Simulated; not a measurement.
# GaMn2H, HSE06 with spin-orbit coupling: a self-consistent calculation at fixed positions

Program: an electronic-structure code (development build), plane waves with its own PAW datasets. The cell is a known structure type with other elements put in, then strained and with its atoms displaced. It was generated, and needn't be a real material.

## Input

Lengths are in Å, energies in eV and positions fractional. Keys for the starting density, mixing and convergence are left out.

```yaml
crystal:
  lattice:
    - [3.240539, -0.00262, 0.007913]
    - [-1.622538, 2.805657, 0.002663]
    - [-1.608684, 0.948014, 5.073451]
  atoms:
    - { symbol: Ga, position: [0.009973, 0.009297, 0.996117] }
    - { symbol: Mn, position: [0.418433, 0.592049, 0.220781], spin: 4.5, spin_axis: [-0.29757, 0.17536, 0.93846] }
    - { symbol: Mn, position: [0.586212, 0.403598, 0.787237], spin: 4.5, spin_axis: [-0.29757, 0.17536, 0.93846] }
    - { symbol: H, position: [0.489095, 0.49071, 0.50284] }
kpoints:
  mp_grid: { grid: [6, 6, 4], shift: [0, 0, 0] }
magnetization:
  noncollinear: true
  spin_orbit: true
scf:
  occupations: { method: fermi_dirac }
hamiltonian:
  pseudopotentials: { kind: paw_fr }
  xc: hse06
basis:
  ecutwfc: 420
```

## Result

- Free energy: -11589.0195 eV per cell, -2897.2549 eV per atom (its zero depends on the PAW datasets)
- Energy extrapolated to zero smearing: -11588.9944 eV per cell
- Valence electrons: 44
- k-points at the start of the run: 144
- Spin: spinor wavefunctions
- Total spin moment of the cell: about (-2.1, 1.2, 6.5) μB

Electrons near each atom are the smooth valence density's integral over a sphere (radii in Å: Ga 1.40, Mn 1.40, H 0.66). The spheres may overlap, only waves up to 11 Å⁻¹ are summed, and the values aren't ionic charges. The spin moments are the program's own, under a smooth weight round each atom that overlaps its neighbours', so an atom can show some of a neighbour's spin and they needn't add up to the total.

| Atom | Electrons | Spin moment (x, y, z), μB |
|---|---|---|
| Ga 1 | 13.68 | -0.05, 0.03, 0.17 |
| Mn 2 | 15.07 | -1.00, 0.59, 3.14 |
| Mn 3 | 15.19 | -0.97, 0.57, 3.05 |
| H 4 | 0.93 | -0.50, 0.30, 1.59 |

Long-wave Fourier components of the smooth valence density, as its integral over the cell times exp(-iG·r), in electrons:

| h k l | d, Å | Re | Im |
|---|---|---|---|
| 0 0 1 | 5.075 | 15.8 | 0.17 |
| 1 0 0 | 2.761 | -9.02 | -0.35 |
| 1 -1 -1 | 2.760 | -7.54 | -0.23 |
| 0 1 0 | 2.756 | -8.33 | -0.78 |
| 1 -1 0 | 2.636 | 17.4 | -0.27 |
| 0 1 1 | 2.635 | 16.2 | -0.35 |
| 1 0 -1 | 2.626 | 15.0 | -0.61 |
| 0 0 2 | 2.538 | -7.82 | 1.23 |
| 1 0 1 | 2.265 | -3.21 | 0.20 |
| 1 -1 -2 | 2.258 | -4.75 | -0.67 |
| 0 1 -1 | 2.253 | -3.99 | -1.06 |
| 0 1 2 | 2.068 | 21.8 | -0.64 |
| 1 -1 1 | 2.066 | 21.6 | -0.66 |
| 1 0 -2 | 2.056 | 21.8 | -0.29 |

This state isn't known to be the ground state.
